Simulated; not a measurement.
# AlCu2Mn, a composed functional: a self-consistent calculation at fixed positions

Program: an electronic-structure code (development build), plane waves with its own PAW datasets. The cell matches entry 5910083 of the Crystallography Open Database, at 1.004 times its volume per atom.

## Input

Lengths are in Å, energies in eV and positions fractional. Keys for the starting density, mixing and convergence are left out.

```yaml
crystal:
  lattice:
    - [0.0, 2.97887246, 2.97887246]
    - [2.97887246, 0.0, 2.97887246]
    - [2.97887246, 2.97887246, 0.0]
  atoms:
    - { symbol: Al, position: [0.0, 0.0, 0.0] }
    - { symbol: Cu, position: [0.25, 0.25, 0.25] }
    - { symbol: Cu, position: [0.75, 0.75, 0.75] }
    - { symbol: Mn, position: [0.5, 0.5, 0.5] }
kpoints:
  mp_grid: { grid: [5, 5, 5], shift: [0.0, 0.0, 0.0] }
magnetization:
  spin_polarized: false
scf:
  occupations: { method: fermi_dirac }
  lower_state_search: "off"
hamiltonian:
  pseudopotentials: { kind: paw }
  xc: { exchange: { b88: 0.59, rpbe: 0.41 }, correlation: pbe }
basis:
  ecutwfc: 420
```

## Result

- Free energy: -17709.1646 eV per cell, -4427.2912 eV per atom (its zero depends on the PAW datasets)
- Energy extrapolated to zero smearing: -17709.0482 eV per cell
- Valence electrons: 56
- k-points at the start of the run: 10
- Spin: not polarised

Electrons near each atom are the smooth valence density's integral over a sphere (radii in Å: Al 1.40, Cu 1.40, Mn 1.40). The spheres may overlap, only waves up to 11 Å⁻¹ are summed, and the values aren't ionic charges.

| Atom | Electrons |
|---|---|
| Al 1 | 2.32 |
| Cu 2 | 18.84 |
| Cu 3 | 18.84 |
| Mn 4 | 14.57 |

Long-wave Fourier components of the smooth valence density, as its integral over the cell times exp(-iG·r), in electrons:

| h k l | d, Å | Re | Im |
|---|---|---|---|
| 0 0 1 | 3.440 | -10.4 | 0.00 |
| 0 1 0 | 3.440 | -10.4 | 0.00 |
| 1 0 0 | 3.440 | -10.4 | 0.00 |
| 1 1 1 | 3.440 | -10.4 | 0.00 |
| 0 1 1 | 2.979 | -18.2 | 0.00 |
| 1 0 1 | 2.979 | -18.2 | 0.00 |
| 1 1 0 | 2.979 | -18.2 | 0.00 |
| 0 1 -1 | 2.106 | 31.3 | 0.00 |
| 1 0 -1 | 2.106 | 31.3 | 0.00 |
| 1 1 2 | 2.106 | 31.3 | 0.00 |
| 1 2 1 | 2.106 | 31.3 | 0.00 |
| 1 -1 0 | 2.106 | 31.3 | 0.00 |
| 2 1 1 | 2.106 | 31.3 | 0.00 |
| 0 1 2 | 1.796 | -6.83 | 0.00 |

This state isn't known to be the ground state.
